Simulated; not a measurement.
# Au5Ba, PBE: a self-consistent calculation at fixed positions

Program: an electronic-structure code (development build), plane waves with its own PAW datasets. The cell is strained, with displaced atoms. It was generated, and needn't be a real material.

## Input

Lengths are in Å, energies in eV and positions fractional. Keys for the starting density, mixing and convergence are left out.

```yaml
crystal:
  lattice:
    - [2.770646, 4.945268, -0.171721]
    - [-2.885614, 5.011644, -0.136857]
    - [-0.02783, -0.142213, 4.404091]
  atoms:
    - { symbol: Au, position: [0.331614, 0.356304, 0.007168] }
    - { symbol: Au, position: [0.675853, 0.675558, 0.971852] }
    - { symbol: Ba, position: [0.001944, 0.976725, 0.998978] }
    - { symbol: Au, position: [0.504042, 0.499275, 0.501128] }
    - { symbol: Au, position: [0.494806, 0.014437, 0.479415] }
    - { symbol: Au, position: [0.018013, 0.498135, 0.493716] }
kpoints:
  mp_grid: { grid: [4, 4, 4], shift: [0.5, 0.0, 0.5] }
magnetization:
  spin_polarized: false
scf:
  occupations: { method: fermi_dirac, width: 0.0415 }
  lower_state_search: "off"
hamiltonian:
  pseudopotentials: { kind: paw }
  xc: pbe
basis:
  ecutwfc: 420
```

## Result

- Free energy: -71698.0605 eV per cell, -11949.6767 eV per atom (its zero depends on the PAW datasets)
- Energy extrapolated to zero smearing: -71698.0516 eV per cell
- Valence electrons: 105
- k-points at the start of the run: 32
- Spin: not polarised

Electrons near each atom are the smooth valence density's integral over a sphere (radii in Å: Au 1.40, Ba 1.40). The spheres may overlap, only waves up to 11 Å⁻¹ are summed, and the values aren't ionic charges.

| Atom | Electrons |
|---|---|
| Au 1 | 18.03 |
| Au 2 | 17.97 |
| Ba 3 | 7.41 |
| Au 4 | 17.98 |
| Au 5 | 17.94 |
| Au 6 | 18.00 |

Long-wave Fourier components of the smooth valence density, as its integral over the cell times exp(-iG·r), in electrons:

| h k l | d, Å | Re | Im |
|---|---|---|---|
| 1 1 0 | 4.970 | -24.7 | 4.95 |
| 0 1 0 | 4.966 | -26.3 | 0.97 |
| 1 0 0 | 4.865 | -24.1 | -1.60 |
| 0 0 1 | 4.397 | -9.26 | -0.42 |
| 1 1 -1 | 3.402 | 1.90 | -0.67 |
| 1 0 -1 | 3.334 | 7.54 | 1.23 |
| 0 1 -1 | 3.325 | 5.98 | 5.01 |
| 0 1 1 | 3.260 | 0.70 | 1.26 |
| 1 0 1 | 3.195 | 2.11 | 1.89 |
| 1 1 1 | 3.194 | 6.43 | 1.55 |
| 1 2 0 | 2.889 | 13.7 | -3.31 |
| 2 1 0 | 2.829 | 14.0 | -0.29 |
| 1 -1 0 | 2.827 | 14.0 | 0.92 |
| 2 2 0 | 2.485 | 21.0 | -0.42 |

This state isn't known to be the ground state.
